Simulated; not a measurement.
# Mo2Sr4O8, r2SCAN: a self-consistent calculation at fixed positions

Program: an electronic-structure code (development build), plane waves with its own PAW datasets. The cell is a known structure type with other elements put in, at an estimated volume. It was generated, and needn't be a real material.

## Input

Lengths are in Å, energies in eV and positions fractional. Keys for the starting density, mixing and convergence are left out.

```yaml
crystal:
  lattice:
    - [0.0, 5.863574, 0.0]
    - [5.953249, -2.931787, 0.0]
    - [3.15661, 0.0, -6.547253]
  atoms:
    - { symbol: Mo, position: [0.17558, 0.35116, 0.77329] }
    - { symbol: Mo, position: [0.82442, 0.64884, 0.22671] }
    - { symbol: Sr, position: [0.8453, 0.6906, 0.745] }
    - { symbol: Sr, position: [0.1547, 0.3094, 0.255] }
    - { symbol: Sr, position: [0.5094, 0.0188, 0.7648] }
    - { symbol: Sr, position: [0.4906, 0.9812, 0.2352] }
    - { symbol: O, position: [0.3333, 0.6666, 0.6176] }
    - { symbol: O, position: [0.6667, 0.3334, 0.3824] }
    - { symbol: O, position: [0.0878, 0.1756, 0.6382] }
    - { symbol: O, position: [0.9122, 0.8244, 0.3618] }
    - { symbol: O, position: [0.3764, 0.286, 0.9215] }
    - { symbol: O, position: [0.0904, 0.714, 0.0785] }
    - { symbol: O, position: [0.6236, 0.714, 0.0785] }
    - { symbol: O, position: [0.9096, 0.286, 0.9215] }
kpoints:
  mp_grid: { grid: [4, 4, 3], shift: [0.0, 0.0, 0.5] }
magnetization:
  spin_polarized: false
scf:
  occupations: { method: fermi_dirac }
  lower_state_search: "off"
hamiltonian:
  pseudopotentials: { kind: paw }
  xc: r2scan
basis:
  ecutwfc: 500
```

## Result

- Free energy: -28711.8660 eV per cell, -2050.8476 eV per atom (its zero depends on the PAW datasets)
- Energy extrapolated to zero smearing: -28711.6985 eV per cell
- Valence electrons: 116
- k-points at the start of the run: 17
- Spin: not polarised

Electrons near each atom are the smooth valence density's integral over a sphere (radii in Å: Mo 1.40, Sr 1.40, O 0.95). The spheres may overlap, only waves up to 11 Å⁻¹ are summed, and the values aren't ionic charges.

| Atom | Electrons |
|---|---|
| Mo 1 | 15.57 |
| Mo 2 | 15.57 |
| Sr 3 | 8.05 |
| Sr 4 | 8.05 |
| Sr 5 | 8.06 |
| Sr 6 | 8.06 |
| O 7 | 5.83 |
| O 8 | 5.83 |
| O 9 | 5.86 |
| O 10 | 5.86 |
| O 11 | 5.91 |
| O 12 | 5.91 |
| O 13 | 5.91 |
| O 14 | 5.91 |

Long-wave Fourier components of the smooth valence density, as its integral over the cell times exp(-iG·r), in electrons:

| h k l | d, Å | Re | Im |
|---|---|---|---|
| 0 0 1 | 6.547 | 8.68 | 0.00 |
| 0 1 1 | 5.475 | 13.1 | 0.00 |
| 0 1 0 | 5.362 | -9.43 | 0.00 |
| 1 0 0 | 5.145 | 8.86 | 0.00 |
| 1 -1 0 | 5.145 | 8.86 | 0.00 |
| 1 0 1 | 4.530 | 16.9 | 0.00 |
| 1 -1 -1 | 4.530 | 16.9 | 0.00 |
| 1 0 -1 | 3.689 | -17.3 | 0.00 |
| 1 -1 1 | 3.689 | -17.3 | 0.00 |
| 0 1 2 | 3.567 | 20.6 | 0.00 |
| 0 1 -1 | 3.474 | -18.6 | 0.00 |
| 0 0 2 | 3.274 | -26.0 | 0.00 |
| 1 1 1 | 3.269 | -10.2 | 0.00 |
| 1 -2 -1 | 3.269 | -10.2 | 0.00 |

This state isn't known to be the ground state.
